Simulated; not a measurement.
# Fe2N4C2, a composed functional: a self-consistent calculation at fixed positions

Program: an electronic-structure code (development build), plane waves with its own PAW datasets. The cell is a slab in vacuum. It was generated, and needn't be a real material.

## Input

Lengths are in Å, energies in eV and positions fractional. Keys for the starting density, mixing and convergence are left out.

```yaml
crystal:
  lattice:
    - [9.52617, 0.0, 0.0]
    - [0.042938, 3.280358, 0.0]
    - [0.0, 0.0, 19.04769879]
  atoms:
    - { symbol: Fe, position: [0.505952, 0.256594, 0.50238518] }
    - { symbol: Fe, position: [0.002363, 0.261869, 0.50172386] }
    - { symbol: "N", position: [0.376731, 0.750925, 0.44839382] }
    - { symbol: "N", position: [0.886424, 0.772518, 0.55342215] }
    - { symbol: "N", position: [0.121797, 0.735959, 0.45179533] }
    - { symbol: "N", position: [0.63133, 0.754426, 0.55288135] }
    - { symbol: C, position: [0.252854, 0.745636, 0.44624813] }
    - { symbol: C, position: [0.761122, 0.767031, 0.55375187] }
kpoints:
  mp_grid: { grid: [2, 6, 1], shift: [0.0, 0.5, 0.0] }
magnetization:
  spin_polarized: false
scf:
  occupations: { method: fermi_dirac }
  lower_state_search: "off"
hamiltonian:
  pseudopotentials: { kind: paw }
  xc: { exchange: rpw86, correlation: vwn5 }
efield:
  axis: 3
  dipole_correction: true
  amplitude: 0.177
basis:
  ecutwfc: 420
```

## Result

- Free energy: -11163.4017 eV per cell, -1395.4252 eV per atom (its zero depends on the PAW datasets)
- Energy extrapolated to zero smearing: -11163.0834 eV per cell
- Valence electrons: 60
- k-points at the start of the run: 6
- Spin: not polarised

Electrons near each atom are the smooth valence density's integral over a sphere (radii in Å: Fe 1.40, N 1.02, C 1.06). The spheres may overlap, only waves up to 11 Å⁻¹ are summed, and the values aren't ionic charges.

| Atom | Electrons |
|---|---|
| Fe 1 | 15.00 |
| Fe 2 | 15.11 |
| N 3 | 5.35 |
| N 4 | 5.35 |
| N 5 | 5.21 |
| N 6 | 5.23 |
| C 7 | 5.29 |
| C 8 | 5.30 |

Long-wave Fourier components of the smooth valence density, as the integral over the cell of the density times exp(-iG·r), in electrons:

| h k l | d, Å | Re | Im |
|---|---|---|---|
| 0 0 1 | 19.048 | -57.8 | 0.57 |
| 1 0 0 | 9.525 | 0.61 | 0.31 |
| 0 0 2 | 9.524 | 51.7 | -1.06 |
| 1 0 1 | 8.520 | -7.30 | -0.04 |
| 1 0 -1 | 8.520 | 6.11 | -0.50 |
| 1 0 2 | 6.735 | 12.8 | -0.25 |
| 1 0 -2 | 6.735 | -11.7 | 0.55 |
| 0 0 3 | 6.349 | -43.0 | 1.40 |
| 1 0 3 | 5.283 | -16.1 | 0.46 |
| 1 0 -3 | 5.283 | 15.2 | -0.46 |
| 2 0 0 | 4.763 | 22.0 | -0.97 |
| 0 0 4 | 4.762 | 33.2 | -1.57 |
| 2 0 1 | 4.620 | -22.1 | 1.38 |
| 2 0 -1 | 4.620 | -22.1 | 0.66 |

This state isn't known to be the ground state. Spin polarisation was switched off, and a magnetic state may lie much lower.
